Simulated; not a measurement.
# Au4Cu4, LDA: a self-consistent calculation at fixed positions

Program: an electronic-structure code (development build), plane waves with its own PAW datasets. The cell is a known structure type with other elements put in, at an estimated volume. It was generated, and needn't be a real material.

## Input

Lengths are in Å, energies in eV and positions fractional. Keys for the starting density, mixing and convergence are left out.

```yaml
crystal:
  lattice:
    - [6.15130632, 0.0, 0.0]
    - [0.0, 6.02629959, 0.0]
    - [0.0, 0.0, 3.28960734]
  atoms:
    - { symbol: Au, position: [0.184, 0.01, 0.25] }
    - { symbol: Au, position: [0.816, 0.99, 0.75] }
    - { symbol: Au, position: [0.684, 0.49, 0.75] }
    - { symbol: Au, position: [0.316, 0.51, 0.25] }
    - { symbol: Cu, position: [0.59, 0.195, 0.25], spin: 1, spin_axis: [0.69508, -0.66021, -0.28458] }
    - { symbol: Cu, position: [0.41, 0.805, 0.75], spin: 1, spin_axis: [0.0665, -0.8836, -0.4635] }
    - { symbol: Cu, position: [0.09, 0.305, 0.75], spin: 1, spin_axis: [0.79745, -0.53678, -0.27558] }
    - { symbol: Cu, position: [0.91, 0.695, 0.25], spin: 1, spin_axis: [0.31341, -0.9445, -0.09844] }
kpoints:
  mp_grid: { grid: [3, 3, 6], shift: [0.0, 0.5, 0.5] }
magnetization:
  noncollinear: true
  spin_orbit: false
scf:
  occupations: { method: cold, width: 0.1558 }
hamiltonian:
  pseudopotentials: { kind: paw }
  xc: lda
basis:
  ecutwfc: 420
```

## Result

- Free energy: -77680.7665 eV per cell, -9710.0958 eV per atom (its zero depends on the PAW datasets)
- Energy extrapolated to zero smearing: -77680.7672 eV per cell
- Valence electrons: 152
- k-points at the start of the run: 27
- Spin: spinor wavefunctions, with every site's spin moment under 0.01 μB

Electrons near each atom are the smooth valence density's integral over a sphere (radii in Å: Au 1.40, Cu 1.40). The spheres may overlap, only waves up to 11 Å⁻¹ are summed, and the values aren't ionic charges.

| Atom | Electrons |
|---|---|
| Au 1 | 18.06 |
| Au 2 | 18.06 |
| Au 3 | 18.06 |
| Au 4 | 18.06 |
| Cu 5 | 18.79 |
| Cu 6 | 18.79 |
| Cu 7 | 18.79 |
| Cu 8 | 18.79 |

Long-wave Fourier components of the smooth valence density, as its integral over the cell times exp(-iG·r), in electrons:

| h k l | d, Å | Re | Im |
|---|---|---|---|
| 1 1 0 | 4.305 | 4.93 | 0.00 |
| 1 -1 0 | 4.305 | 4.93 | 0.00 |
| 2 0 0 | 3.076 | -7.24 | 0.00 |
| 0 2 0 | 3.013 | 1.57 | 0.00 |
| 1 0 1 | 2.901 | -10.7 | 0.00 |
| 1 0 -1 | 2.901 | 10.7 | 0.00 |
| 2 1 0 | 2.740 | -49.4 | 0.00 |
| 2 -1 0 | 2.740 | 49.4 | 0.00 |
| 1 2 0 | 2.706 | 14.0 | 0.00 |
| 1 -2 0 | 2.706 | -14.0 | 0.00 |
| 1 1 1 | 2.614 | 42.1 | 0.00 |
| 1 1 -1 | 2.614 | -42.1 | 0.00 |
| 1 -1 1 | 2.614 | -42.1 | 0.00 |
| 1 -1 -1 | 2.614 | 42.1 | 0.00 |

This state isn't known to be the ground state.
